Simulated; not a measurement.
# KMgBr3, PBE: a self-consistent calculation at fixed positions

Program: an electronic-structure code (development build), plane waves with its own PAW datasets. The cell is a known structure type with other elements put in, at an estimated volume, with no exact symmetry. It was generated, and needn't be a real material.

## Input

Lengths are in Å, energies in eV and positions fractional. Keys for the starting density, mixing and convergence are left out.

```yaml
crystal:
  lattice:
    - [4.79248284, 0.02251565, -0.00165773]
    - [0.02251565, 4.72850325, 0.0179979]
    - [-0.00165773, 0.0179979, 4.72923629]
  atoms:
    - { symbol: K, position: [0.508485, 0.523451, 0.494242] }
    - { symbol: Mg, position: [0.008572, 0.004609, 0.981059] }
    - { symbol: Br, position: [0.492865, 0.988093, 0.99269] }
    - { symbol: Br, position: [0.981993, 0.503602, 0.993021] }
    - { symbol: Br, position: [0.995775, 0.99699, 0.483404] }
kpoints:
  mp_grid: { grid: [4, 4, 4], shift: [0.0, 0.5, 0.0] }
magnetization:
  spin_polarized: false
scf:
  occupations: { method: fermi_dirac, width: 0.0217 }
  lower_state_search: "off"
hamiltonian:
  pseudopotentials: { kind: paw }
  xc: pbe
basis:
  ecutwfc: 420
```

## Result

- Free energy: -11816.6873 eV per cell, -2363.3375 eV per atom (its zero depends on the PAW datasets)
- Energy extrapolated to zero smearing: -11816.6873 eV per cell
- Valence electrons: 40
- k-points at the start of the run: 32
- Spin: not polarised

Electrons near each atom are the smooth valence density's integral over a sphere (radii in Å: K 1.40, Mg 1.40, Br 1.40). The spheres may overlap, only waves up to 11 Å⁻¹ are summed, and the values aren't ionic charges.

| Atom | Electrons |
|---|---|
| K 1 | 7.85 |
| Mg 2 | 9.78 |
| Br 3 | 6.32 |
| Br 4 | 6.33 |
| Br 5 | 6.33 |

Long-wave Fourier components of the smooth valence density, as its integral over the cell times exp(-iG·r), in electrons:

| h k l | d, Å | Re | Im |
|---|---|---|---|
| 1 0 0 | 4.792 | 6.51 | 0.38 |
| 0 0 1 | 4.729 | 6.47 | 0.68 |
| 0 1 0 | 4.728 | 6.56 | 1.34 |
| 1 1 0 | 3.382 | 9.33 | -2.34 |
| 1 0 -1 | 3.367 | 9.28 | -1.28 |
| 1 0 1 | 3.365 | 9.40 | 0.14 |
| 0 1 1 | 3.357 | 9.34 | -0.04 |
| 1 -1 0 | 3.350 | 9.42 | -0.02 |
| 0 1 -1 | 3.331 | 9.24 | -1.48 |
| 1 1 1 | 2.757 | -5.06 | -0.11 |
| 1 1 -1 | 2.744 | -5.11 | -0.44 |
| 1 -1 -1 | 2.741 | -5.12 | -1.06 |
| 1 -1 1 | 2.726 | -4.92 | -0.70 |
| 2 0 0 | 2.396 | 15.3 | -0.48 |

This state isn't known to be the ground state.
